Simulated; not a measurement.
# Cd2Cr2F12, PBEsol: a self-consistent calculation at fixed positions

Program: an electronic-structure code (development build), plane waves with its own PAW datasets. The cell is strained, with displaced atoms. It was generated, and needn't be a real material.

## Input

Lengths are in Å, energies in eV and positions fractional. Keys for the starting density, mixing and convergence are left out.

```yaml
crystal:
  lattice:
    - [7.880634, 4.499391, -0.054111]
    - [-2.609004, 4.468433, 0.004693]
    - [-0.035775, -2.994663, 4.604807]
  atoms:
    - { symbol: Cd, position: [0.248448, 0.755561, 0.494409] }
    - { symbol: Cd, position: [0.755919, 0.260471, 0.508097] }
    - { symbol: Cr, position: [0.000782, 0.982845, 0.006555] }
    - { symbol: Cr, position: [0.502579, 0.496768, 0.006733] }
    - { symbol: F, position: [0.11336, 0.748938, 0.793219] }
    - { symbol: F, position: [0.604775, 0.243022, 0.78066] }
    - { symbol: F, position: [0.464861, 0.680279, 0.776793] }
    - { symbol: F, position: [0.963823, 0.188547, 0.782067] }
    - { symbol: F, position: [0.319245, 0.225534, 0.767674] }
    - { symbol: F, position: [0.814884, 0.746023, 0.786762] }
    - { symbol: F, position: [0.394025, 0.759743, 0.218526] }
    - { symbol: F, position: [0.887821, 0.257399, 0.22871] }
    - { symbol: F, position: [0.040615, 0.818257, 0.23398] }
    - { symbol: F, position: [0.540884, 0.322031, 0.220825] }
    - { symbol: F, position: [0.18116, 0.256452, 0.224301] }
    - { symbol: F, position: [0.684036, 0.761815, 0.219689] }
kpoints:
  mp_grid: { grid: [2, 4, 4], shift: [0.5, 0.0, 0.0] }
magnetization:
  spin_polarized: false
scf:
  occupations: { method: fermi_dirac, width: 0.0566 }
  lower_state_search: "off"
hamiltonian:
  pseudopotentials: { kind: paw }
  xc: pbesol
basis:
  ecutwfc: 420
```

## Result

- Free energy: -32673.7510 eV per cell, -2042.1094 eV per atom (its zero depends on the PAW datasets)
- Energy extrapolated to zero smearing: -32673.5710 eV per cell
- Valence electrons: 152
- k-points at the start of the run: 16
- Spin: not polarised

Electrons near each atom are the smooth valence density's integral over a sphere (radii in Å: Cd 1.40, Cr 1.40, F 0.96). The spheres may overlap, only waves up to 11 Å⁻¹ are summed, and the values aren't ionic charges.

| Atom | Electrons |
|---|---|
| Cd 1 | 18.59 |
| Cd 2 | 18.58 |
| Cr 3 | 15.11 |
| Cr 4 | 15.31 |
| F 5 | 6.69 |
| F 6 | 6.69 |
| F 7 | 6.68 |
| F 8 | 6.67 |
| F 9 | 6.70 |
| F 10 | 6.71 |
| F 11 | 6.69 |
| F 12 | 6.68 |
| F 13 | 6.72 |
| F 14 | 6.72 |
| F 15 | 6.69 |
| F 16 | 6.69 |

Long-wave Fourier components of the smooth valence density, as its integral over the cell times exp(-iG·r), in electrons:

| h k l | d, Å | Re | Im |
|---|---|---|---|
| 1 0 0 | 8.588 | 0.42 | 0.24 |
| 1 0 -1 | 4.740 | 0.09 | 1.24 |
| 0 0 1 | 4.598 | 3.20 | -0.89 |
| 0 1 0 | 4.513 | 0.36 | 0.91 |
| 0 1 -1 | 4.506 | -1.29 | 1.59 |
| 1 -1 0 | 4.299 | -0.21 | -3.25 |
| 2 0 0 | 4.294 | 0.43 | -0.26 |
| 1 1 -1 | 4.263 | -0.19 | 4.42 |
| 2 0 -1 | 3.812 | 58.3 | -1.19 |
| 1 -1 1 | 3.764 | 57.4 | -1.41 |
| 1 1 0 | 3.747 | 57.2 | -1.97 |
| 1 0 1 | 3.599 | -1.61 | -0.01 |
| 2 -1 0 | 3.406 | -2.22 | 0.23 |
| 2 1 -1 | 3.373 | -2.20 | 0.34 |

This state isn't known to be the ground state.
